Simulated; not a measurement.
# Tb2Br2O4H4, PBE: a self-consistent calculation at fixed positions

Program: an electronic-structure code (development build), plane waves with its own PAW datasets. The cell is a known structure type with other elements put in, then strained and with its atoms displaced. It was generated, and needn't be a real material.

## Input

Lengths are in Å, energies in eV and positions fractional. Keys for the starting density, mixing and convergence are left out.

```yaml
crystal:
  lattice:
    - [6.0822, 0.002264, 0.000883]
    - [0.001365, 3.665987, -0.000248]
    - [-2.280905, -0.001268, 6.172089]
  atoms:
    - { symbol: Tb, position: [0.300038, 0.248932, 0.123261] }
    - { symbol: Tb, position: [0.700207, 0.77321, 0.869601] }
    - { symbol: Br, position: [0.238649, 0.755003, 0.439735] }
    - { symbol: Br, position: [0.748217, 0.249638, 0.570268] }
    - { symbol: O, position: [0.089862, 0.73609, 0.91745] }
    - { symbol: O, position: [0.887187, 0.225375, 0.099702] }
    - { symbol: H, position: [0.130642, 0.763347, 0.773715] }
    - { symbol: H, position: [0.895726, 0.248292, 0.221715] }
    - { symbol: O, position: [0.557366, 0.77135, 0.155942] }
    - { symbol: O, position: [0.423194, 0.254048, 0.835986] }
    - { symbol: H, position: [0.693725, 0.758829, 0.293073] }
    - { symbol: H, position: [0.318369, 0.250383, 0.69874] }
kpoints:
  mp_grid: { grid: [3, 5, 3], shift: [0.5, 0.0, 0.0] }
magnetization:
  spin_polarized: false
scf:
  occupations: { method: fermi_dirac }
  lower_state_search: "off"
hamiltonian:
  pseudopotentials: { kind: paw }
  xc: pbe
basis:
  ecutwfc: 420
```

## Result

- Free energy: -27786.4386 eV per cell, -2315.5365 eV per atom (its zero depends on the PAW datasets)
- Energy extrapolated to zero smearing: -27785.6601 eV per cell
- Valence electrons: 80
- k-points at the start of the run: 23
- Spin: not polarised

Electrons near each atom are the smooth valence density's integral over a sphere (radii in Å: Tb 1.40, Br 1.40, O 0.95, H 0.66). The spheres may overlap, only waves up to 11 Å⁻¹ are summed, and the values aren't ionic charges.

| Atom | Electrons |
|---|---|
| Tb 1 | 16.88 |
| Tb 2 | 16.91 |
| Br 3 | 6.19 |
| Br 4 | 6.22 |
| O 5 | 5.80 |
| O 6 | 6.05 |
| H 7 | 0.84 |
| H 8 | 1.66 |
| O 9 | 5.86 |
| O 10 | 5.94 |
| H 11 | 1.00 |
| H 12 | 1.24 |

Long-wave Fourier components of the smooth valence density, as its integral over the cell times exp(-iG·r), in electrons:

| h k l | d, Å | Re | Im |
|---|---|---|---|
| 0 0 1 | 6.172 | 27.8 | 0.47 |
| 1 0 0 | 5.705 | -10.2 | -0.01 |
| 1 0 -1 | 5.178 | 11.0 | 0.32 |
| 0 1 0 | 3.666 | 3.12 | -0.22 |
| 1 0 1 | 3.612 | -16.2 | -0.57 |
| 1 0 -2 | 3.222 | 16.8 | -1.80 |
| 0 1 -1 | 3.152 | 13.5 | -0.04 |
| 0 1 1 | 3.152 | -10.1 | -0.20 |
| 0 0 2 | 3.086 | 1.56 | -1.05 |
| 1 1 0 | 3.085 | -15.7 | 2.90 |
| 1 -1 0 | 3.083 | 14.1 | 1.98 |
| 2 0 -1 | 3.018 | -11.1 | 1.68 |
| 1 1 -1 | 2.993 | -10.4 | 3.26 |
| 1 -1 -1 | 2.991 | 11.2 | 0.87 |

This state isn't known to be the ground state.
